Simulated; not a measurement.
# Mg2P2N4, PBE: a self-consistent calculation at fixed positions

Program: an electronic-structure code (development build), plane waves with its own PAW datasets. The cell is a known structure type with other elements put in, then strained and with its atoms displaced. It was generated, and needn't be a real material.

## Input

Lengths are in Å, energies in eV and positions fractional. Keys for the starting density, mixing and convergence are left out.

```yaml
crystal:
  lattice:
    - [2.936986, 0.032783, -0.030723]
    - [-1.440097, 2.605751, 0.024784]
    - [-0.111356, 0.039437, 11.190308]
  atoms:
    - { symbol: Mg, position: [0.036278, 0.975542, 0.002857] }
    - { symbol: Mg, position: [0.018912, 0.988472, 0.497336] }
    - { symbol: P, position: [0.322661, 0.655209, 0.751798] }
    - { symbol: P, position: [0.659766, 0.29981, 0.23032] }
    - { symbol: "N", position: [0.345628, 0.692194, 0.13824] }
    - { symbol: "N", position: [0.626229, 0.347735, 0.649358] }
    - { symbol: "N", position: [0.306907, 0.675565, 0.348268] }
    - { symbol: "N", position: [0.607018, 0.28356, 0.855182] }
kpoints:
  mp_grid: { grid: [7, 7, 2], shift: [0.5, 0.5, 0.5] }
magnetization:
  spin_polarized: false
scf:
  occupations: { method: fermi_dirac }
  lower_state_search: "off"
hamiltonian:
  pseudopotentials: { kind: paw }
  xc: pbe
basis:
  ecutwfc: 420
```

## Result

- Free energy: -6890.7732 eV per cell, -861.3466 eV per atom (its zero depends on the PAW datasets)
- Energy extrapolated to zero smearing: -6890.7292 eV per cell
- Valence electrons: 50
- k-points at the start of the run: 49
- Spin: not polarised

Electrons near each atom are the smooth valence density's integral over a sphere (radii in Å: Mg 1.40, P 1.39, N 1.02). The spheres may overlap, only waves up to 11 Å⁻¹ are summed, and the values aren't ionic charges.

| Atom | Electrons |
|---|---|
| Mg 1 | 9.25 |
| Mg 2 | 9.05 |
| P 3 | 4.99 |
| P 4 | 4.96 |
| N 5 | 4.94 |
| N 6 | 4.82 |
| N 7 | 4.71 |
| N 8 | 4.82 |

Long-wave Fourier components of the smooth valence density, as its integral over the cell times exp(-iG·r), in electrons:

| h k l | d, Å | Re | Im |
|---|---|---|---|
| 0 0 1 | 11.188 | 1.04 | -0.22 |
| 0 0 2 | 5.594 | 5.72 | -0.85 |
| 0 0 3 | 3.729 | -0.32 | -1.23 |
| 0 0 4 | 2.797 | 5.11 | -0.17 |
| 0 1 0 | 2.622 | 7.41 | 1.48 |
| 1 0 0 | 2.586 | 4.77 | -3.66 |
| 0 1 1 | 2.557 | 7.20 | -0.12 |
| 0 1 -1 | 2.548 | -5.92 | 0.81 |
| 1 -1 0 | 2.538 | 5.86 | -4.62 |
| 1 0 -1 | 2.528 | 4.48 | 0.74 |
| 1 0 1 | 2.512 | -6.22 | -2.18 |
| 1 -1 -1 | 2.486 | -6.97 | -2.13 |
| 1 -1 1 | 2.464 | 5.17 | 0.43 |
| 0 1 2 | 2.381 | 15.0 | 2.42 |

This state isn't known to be the ground state.
